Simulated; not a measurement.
# Co2Dy2Au2, PBE: a self-consistent calculation at fixed positions

Program: an electronic-structure code (development build), plane waves with its own PAW datasets. The cell is a known structure type with other elements put in, then strained and with its atoms displaced. It was generated, and needn't be a real material.

## Input

Lengths are in Å, energies in eV and positions fractional. Keys for the starting density, mixing and convergence are left out.

```yaml
crystal:
  lattice:
    - [2.101544, 3.642956, -0.001547]
    - [-2.103384, 3.644018, 0.000256]
    - [-0.002867, -0.001186, 6.688186]
  atoms:
    - { symbol: Co, position: [0.645656, 0.679453, 0.487839] }
    - { symbol: Co, position: [0.386711, 0.30442, 0.964808] }
    - { symbol: Dy, position: [0.999887, 0.978223, 0.265406] }
    - { symbol: Dy, position: [0.028, 0.015819, 0.745179] }
    - { symbol: Au, position: [0.697528, 0.65232, 0.084276] }
    - { symbol: Au, position: [0.343549, 0.338631, 0.556942] }
kpoints:
  mp_grid: { grid: [5, 5, 3], shift: [0.0, 0.0, 0.0] }
magnetization:
  spin_polarized: false
scf:
  occupations: { method: fermi_dirac }
  lower_state_search: "off"
hamiltonian:
  pseudopotentials: { kind: paw }
  xc: pbe
basis:
  ecutwfc: 420
```

## Result

- Free energy: -57754.3558 eV per cell, -9625.7260 eV per atom (its zero depends on the PAW datasets)
- Energy extrapolated to zero smearing: -57753.5726 eV per cell
- Valence electrons: 112
- k-points at the start of the run: 38
- Spin: not polarised

Electrons near each atom are the smooth valence density's integral over a sphere (radii in Å: Co 1.39, Dy 1.40, Au 1.40). The spheres may overlap, only waves up to 11 Å⁻¹ are summed, and the values aren't ionic charges.

| Atom | Electrons |
|---|---|
| Co 1 | 16.96 |
| Co 2 | 16.73 |
| Dy 3 | 18.18 |
| Dy 4 | 18.17 |
| Au 5 | 18.19 |
| Au 6 | 18.26 |

Long-wave Fourier components of the smooth valence density, as its integral over the cell times exp(-iG·r), in electrons:

| h k l | d, Å | Re | Im |
|---|---|---|---|
| 0 0 1 | 6.688 | -3.87 | -0.30 |
| 1 1 0 | 3.643 | 3.19 | -0.01 |
| 0 1 0 | 3.643 | 2.98 | -0.41 |
| 1 0 0 | 3.641 | -2.30 | 0.99 |
| 0 0 2 | 3.344 | 14.0 | -10.0 |
| 1 1 -1 | 3.200 | 5.29 | 3.27 |
| 0 1 1 | 3.200 | 15.1 | -4.47 |
| 1 0 -1 | 3.199 | -14.9 | 3.26 |
| 1 1 1 | 3.199 | -8.97 | 5.22 |
| 0 1 -1 | 3.198 | -15.9 | -6.26 |
| 1 0 1 | 3.197 | 14.0 | -0.92 |
| 0 1 2 | 2.464 | -31.7 | 4.92 |
| 1 0 -2 | 2.464 | -45.4 | -0.39 |
| 1 1 -2 | 2.464 | -30.8 | -2.52 |

This state isn't known to be the ground state.
